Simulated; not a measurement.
# Sr2H2I2, a composed functional: a self-consistent calculation at fixed positions

Program: an electronic-structure code (development build), plane waves with its own PAW datasets. The cell is strained, with displaced atoms. It was generated, and needn't be a real material.

## Input

Lengths are in Å, energies in eV and positions fractional. Keys for the starting density, mixing and convergence are left out.

```yaml
crystal:
  lattice:
    - [4.362129, -0.041987, -0.010754]
    - [-0.041987, 4.393717, -0.017973]
    - [-0.020789, -0.034746, 8.506284]
  atoms:
    - { symbol: Sr, position: [0.99749, 0.51974, 0.189768] }
    - { symbol: Sr, position: [0.473326, 0.016227, 0.79421] }
    - { symbol: H, position: [0.056808, 0.028021, 0.966491] }
    - { symbol: H, position: [0.499286, 0.485342, 0.996325] }
    - { symbol: I, position: [0.981959, 0.439471, 0.696787] }
    - { symbol: I, position: [0.504101, 0.952291, 0.282435] }
kpoints:
  mp_grid: { grid: [4, 4, 2], shift: [0.5, 0.0, 0.5] }
magnetization:
  spin_polarized: false
scf:
  occupations: { method: fermi_dirac }
  lower_state_search: "off"
hamiltonian:
  pseudopotentials: { kind: paw }
  xc: { exchange: { rpbe: 0.52, b88: 0.48 }, correlation: lda }
basis:
  ecutwfc: 420
```

## Result

- Free energy: -22410.9205 eV per cell, -3735.1534 eV per atom (its zero depends on the PAW datasets)
- Energy extrapolated to zero smearing: -22410.9205 eV per cell
- Valence electrons: 56
- k-points at the start of the run: 16
- Spin: not polarised

Electrons near each atom are the smooth valence density's integral over a sphere (radii in Å: Sr 1.40, H 0.66, I 1.40). The spheres may overlap, only waves up to 11 Å⁻¹ are summed, and the values aren't ionic charges.

| Atom | Electrons |
|---|---|
| Sr 1 | 8.03 |
| Sr 2 | 8.05 |
| H 3 | 0.66 |
| H 4 | 0.65 |
| I 5 | 15.28 |
| I 6 | 15.28 |

Long-wave Fourier components of the smooth valence density, as its integral over the cell times exp(-iG·r), in electrons:

| h k l | d, Å | Re | Im |
|---|---|---|---|
| 0 0 1 | 8.506 | -0.62 | 0.02 |
| 0 1 0 | 4.393 | 0.37 | -1.13 |
| 1 0 0 | 4.362 | -0.06 | 0.48 |
| 0 0 2 | 4.253 | -30.0 | -3.45 |
| 0 1 -1 | 3.916 | -8.49 | 11.6 |
| 0 1 1 | 3.890 | 10.0 | -10.3 |
| 1 0 -1 | 3.889 | -1.14 | -13.8 |
| 1 0 1 | 3.873 | -0.91 | 11.5 |
| 1 -1 0 | 3.125 | -27.8 | 3.94 |
| 0 1 -2 | 3.068 | 0.70 | -16.1 |
| 1 1 0 | 3.066 | -26.9 | -7.88 |
| 1 0 -2 | 3.053 | 0.64 | 15.1 |
| 0 1 2 | 3.043 | -5.13 | 15.9 |
| 1 0 2 | 3.037 | 3.06 | -16.7 |

This state isn't known to be the ground state.
